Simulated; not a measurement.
# Mg12N4F12, r2SCAN: a self-consistent calculation at fixed positions

Program: an electronic-structure code (development build), plane waves with its own PAW datasets. The cell is strained, with displaced atoms. It was generated, and needn't be a real material.

## Input

Lengths are in Å, energies in eV and positions fractional. Keys for the starting density, mixing and convergence are left out.

```yaml
crystal:
  lattice:
    - [4.232619, 4.20155, -4.236194]
    - [-4.226638, 4.175368, 4.215993]
    - [4.221944, -0.00711, 4.218409]
  atoms:
    - { symbol: Mg, position: [0.363029, 0.106927, 0.752552] }
    - { symbol: Mg, position: [0.87239, 0.615237, 0.749434] }
    - { symbol: Mg, position: [0.150547, 0.412635, 0.257258] }
    - { symbol: Mg, position: [0.639182, 0.872351, 0.243944] }
    - { symbol: Mg, position: [0.0194, 0.982374, 0.516754] }
    - { symbol: Mg, position: [0.498373, 0.519362, 0.536607] }
    - { symbol: Mg, position: [0.739468, 0.270773, 0.95725] }
    - { symbol: Mg, position: [0.245757, 0.769967, 0.024524] }
    - { symbol: Mg, position: [0.388773, 0.118295, 0.227426] }
    - { symbol: Mg, position: [0.879431, 0.638589, 0.268958] }
    - { symbol: Mg, position: [0.111494, 0.372863, 0.745233] }
    - { symbol: Mg, position: [0.625063, 0.854449, 0.744287] }
    - { symbol: "N", position: [0.235043, 0.231254, 0.513827] }
    - { symbol: "N", position: [0.766133, 0.749675, 0.494608] }
    - { symbol: "N", position: [0.51466, 0.014895, 0.951592] }
    - { symbol: "N", position: [0.982251, 0.501439, 0.025024] }
    - { symbol: F, position: [0.615784, 0.409153, 0.233835] }
    - { symbol: F, position: [0.131236, 0.882583, 0.255376] }
    - { symbol: F, position: [0.871874, 0.134238, 0.706609] }
    - { symbol: F, position: [0.365822, 0.621147, 0.754986] }
    - { symbol: F, position: [0.272317, 0.253738, 0.002052] }
    - { symbol: F, position: [0.751137, 0.757574, 0.996325] }
    - { symbol: F, position: [0.492416, 0.005295, 0.502278] }
    - { symbol: F, position: [0.005404, 0.507933, 0.511578] }
    - { symbol: F, position: [0.607997, 0.369211, 0.761312] }
    - { symbol: F, position: [0.119093, 0.858541, 0.762296] }
    - { symbol: F, position: [0.877191, 0.114184, 0.247812] }
    - { symbol: F, position: [0.357041, 0.614394, 0.254438] }
kpoints:
  mp_grid: { grid: [3, 3, 3], shift: [0.5, 0.0, 0.0] }
magnetization:
  spin_polarized: false
scf:
  occupations: { method: fermi_dirac }
  lower_state_search: "off"
hamiltonian:
  pseudopotentials: { kind: paw }
  xc: r2scan
basis:
  ecutwfc: 500
```

## Result

- Free energy: -34412.7244 eV per cell, -1229.0259 eV per atom (its zero depends on the PAW datasets)
- Energy extrapolated to zero smearing: -34412.7244 eV per cell
- Valence electrons: 224
- k-points at the start of the run: 14
- Spin: not polarised

Electrons near each atom are the smooth valence density's integral over a sphere (radii in Å: Mg 1.40, N 1.02, F 0.96). The spheres may overlap, only waves up to 11 Å⁻¹ are summed, and the values aren't ionic charges.

| Atom | Electrons |
|---|---|
| Mg 1 | 10.02 |
| Mg 2 | 9.68 |
| Mg 3 | 10.08 |
| Mg 4 | 9.43 |
| Mg 5 | 9.93 |
| Mg 6 | 9.59 |
| Mg 7 | 9.96 |
| Mg 8 | 9.62 |
| Mg 9 | 9.48 |
| Mg 10 | 9.90 |
| Mg 11 | 9.56 |
| Mg 12 | 9.65 |
| N 13 | 4.99 |
| N 14 | 5.11 |
| N 15 | 5.05 |
| N 16 | 5.01 |
| F 17 | 6.77 |
| F 18 | 6.82 |
| F 19 | 6.79 |
| F 20 | 6.80 |
| F 21 | 6.78 |
| F 22 | 6.80 |
| F 23 | 6.78 |
| F 24 | 6.81 |
| F 25 | 6.84 |
| F 26 | 6.82 |
| F 27 | 6.75 |
| F 28 | 6.84 |

Long-wave Fourier components of the smooth valence density, as its integral over the cell times exp(-iG·r), in electrons:

| h k l | d, Å | Re | Im |
|---|---|---|---|
| 1 0 0 | 6.875 | -0.20 | -1.99 |
| 0 1 0 | 6.847 | -1.75 | 5.95 |
| 1 -1 0 | 5.979 | 0.81 | -6.10 |
| 0 0 1 | 5.968 | -0.97 | 5.36 |
| 1 0 -1 | 4.510 | -2.48 | 2.45 |
| 0 1 -1 | 4.504 | -6.08 | -2.86 |
| 1 0 1 | 4.504 | -9.26 | -1.12 |
| 0 1 1 | 4.494 | 5.14 | -2.33 |
| 1 -1 1 | 4.226 | -22.9 | -7.17 |
| 1 -1 -1 | 4.222 | -24.4 | -3.89 |
| 1 1 0 | 4.188 | -24.3 | 2.37 |
| 2 -1 0 | 3.606 | -2.97 | 2.38 |
| 1 -2 0 | 3.593 | 0.46 | -8.02 |
| 2 0 0 | 3.438 | -2.29 | -0.43 |

This state isn't known to be the ground state.
